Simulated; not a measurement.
# Br4Bi2Ag2, PBE: a self-consistent calculation at fixed positions

Program: an electronic-structure code (development build), plane waves with its own PAW datasets. The cell is a known structure type with other elements put in, then strained and with its atoms displaced. It was generated, and needn't be a real material.

## Input

Lengths are in Å, energies in eV and positions fractional. Keys for the starting density, mixing and convergence are left out.

```yaml
crystal:
  lattice:
    - [-3.940101, 3.940748, 3.618829]
    - [3.939894, -3.940909, 3.618778]
    - [3.939775, 3.940583, -3.619004]
  atoms:
    - { symbol: Br, position: [0.680552, 0.181126, 0.856894] }
    - { symbol: Br, position: [0.18152, 0.314797, 0.508866] }
    - { symbol: Br, position: [0.316782, 0.819043, 0.138385] }
    - { symbol: Br, position: [0.804291, 0.680547, 0.503307] }
    - { symbol: Bi, position: [0.253109, 0.252457, 0.005662] }
    - { symbol: Bi, position: [0.762499, 0.756353, 0.98955] }
    - { symbol: Ag, position: [0.249456, 0.745663, 0.502102] }
    - { symbol: Ag, position: [0.753745, 0.252788, 0.505785] }
kpoints:
  mp_grid: { grid: [4, 4, 3], shift: [0.0, 0.0, 0.0] }
magnetization:
  spin_polarized: false
scf:
  occupations: { method: fermi_dirac, width: 0.0197 }
  lower_state_search: "off"
hamiltonian:
  pseudopotentials: { kind: paw }
  xc: pbe
basis:
  ecutwfc: 420
```

## Result

- Free energy: -51107.5630 eV per cell, -6388.4454 eV per atom (its zero depends on the PAW datasets)
- Energy extrapolated to zero smearing: -51107.5598 eV per cell
- Valence electrons: 96
- k-points at the start of the run: 26
- Spin: not polarised

Electrons near each atom are the smooth valence density's integral over a sphere (radii in Å: Br 1.40, Bi 1.40, Ag 1.40). The spheres may overlap, only waves up to 11 Å⁻¹ are summed, and the values aren't ionic charges.

| Atom | Electrons |
|---|---|
| Br 1 | 6.04 |
| Br 2 | 6.03 |
| Br 3 | 6.02 |
| Br 4 | 6.02 |
| Bi 5 | 12.58 |
| Bi 6 | 12.58 |
| Ag 7 | 17.91 |
| Ag 8 | 17.95 |

Long-wave Fourier components of the smooth valence density, as its integral over the cell times exp(-iG·r), in electrons:

| h k l | d, Å | Re | Im |
|---|---|---|---|
| 1 -1 0 | 5.573 | -12.6 | 0.12 |
| 0 0 1 | 5.572 | -13.2 | 1.70 |
| 0 1 -1 | 5.331 | 1.39 | 0.24 |
| 1 0 0 | 5.331 | 0.73 | 0.10 |
| 1 0 -1 | 5.330 | 2.35 | -0.50 |
| 0 1 0 | 5.330 | -0.33 | -0.09 |
| 1 -1 1 | 3.941 | 38.3 | -1.38 |
| 1 -1 -1 | 3.940 | 38.5 | -0.78 |
| 1 1 -1 | 3.619 | -31.4 | 1.83 |
| 1 -2 1 | 3.169 | 8.77 | -0.01 |
| 2 -1 0 | 3.169 | 9.00 | 0.42 |
| 0 1 -2 | 3.169 | -6.48 | -0.14 |
| 1 0 1 | 3.169 | -9.25 | -0.12 |
| 2 -1 -1 | 3.168 | -7.14 | -0.79 |

This state isn't known to be the ground state.
